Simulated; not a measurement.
# F6NbFe, BLYP: a self-consistent calculation at fixed positions

Program: an electronic-structure code (development build), plane waves with its own PAW datasets. The cell is a crystal's, with a point defect. It was generated, and needn't be a real material.

## Input

Lengths are in Å, energies in eV and positions fractional. Keys for the starting density, mixing and convergence are left out.

```yaml
crystal:
  lattice:
    - [5.442646, -0.039694, -0.00676]
    - [-2.755699, 4.654302, 0.056263]
    - [-2.738632, 1.617511, 4.659092]
  atoms:
    - { symbol: F, position: [0.287827, 0.232297, 0.258028] }
    - { symbol: F, position: [0.738753, 0.832022, 0.264047] }
    - { symbol: F, position: [0.165776, 0.662841, 0.266916] }
    - { symbol: F, position: [0.673109, 0.798185, 0.719667] }
    - { symbol: F, position: [0.272422, 0.201231, 0.744451] }
    - { symbol: F, position: [0.832963, 0.353095, 0.737081] }
    - { symbol: Nb, position: [0.999543, 0.979378, 0.030084] }
    - { symbol: Fe, position: [0.507636, 0.498778, 0.506184] }
kpoints:
  mp_grid: { grid: [4, 4, 4], shift: [0.0, 0.5, 0.0] }
magnetization:
  spin_polarized: false
scf:
  occupations: { method: fermi_dirac, width: 0.0104 }
  lower_state_search: "off"
hamiltonian:
  pseudopotentials: { kind: paw }
  xc: blyp
basis:
  ecutwfc: 420
```

## Result

- Free energy: -13921.4310 eV per cell, -1740.1789 eV per atom (its zero depends on the PAW datasets)
- Energy extrapolated to zero smearing: -13921.4283 eV per cell
- Valence electrons: 71
- k-points at the start of the run: 32
- Spin: not polarised

Electrons near each atom are the smooth valence density's integral over a sphere (radii in Å: F 0.96, Nb 1.40, Fe 1.40). The spheres may overlap, only waves up to 11 Å⁻¹ are summed, and the values aren't ionic charges.

| Atom | Electrons |
|---|---|
| F 1 | 6.77 |
| F 2 | 6.76 |
| F 3 | 6.75 |
| F 4 | 6.71 |
| F 5 | 6.73 |
| F 6 | 6.72 |
| Nb 7 | 11.65 |
| Fe 8 | 16.27 |

Long-wave Fourier components of the smooth valence density, as its integral over the cell times exp(-iG·r), in electrons:

| h k l | d, Å | Re | Im |
|---|---|---|---|
| 0 0 1 | 4.637 | -7.92 | -1.14 |
| 1 -1 -1 | 4.491 | -5.53 | 0.96 |
| 1 0 0 | 4.434 | -3.70 | 0.22 |
| 0 1 0 | 4.366 | -3.91 | 0.57 |
| 0 1 1 | 3.897 | 30.2 | -2.68 |
| 1 -1 0 | 3.883 | 29.2 | 0.55 |
| 1 0 -1 | 3.856 | 30.3 | 2.31 |
| 1 -1 -2 | 2.819 | 9.04 | 0.81 |
| 1 0 1 | 2.801 | 8.72 | -4.49 |
| 0 1 -1 | 2.752 | 8.43 | 1.88 |
| 2 -1 -1 | 2.721 | 6.74 | 0.51 |
| 1 -2 -1 | 2.703 | 5.66 | -2.56 |
| 1 1 0 | 2.670 | 1.08 | 1.21 |
| 0 1 2 | 2.410 | -5.56 | -0.15 |

This state isn't known to be the ground state.
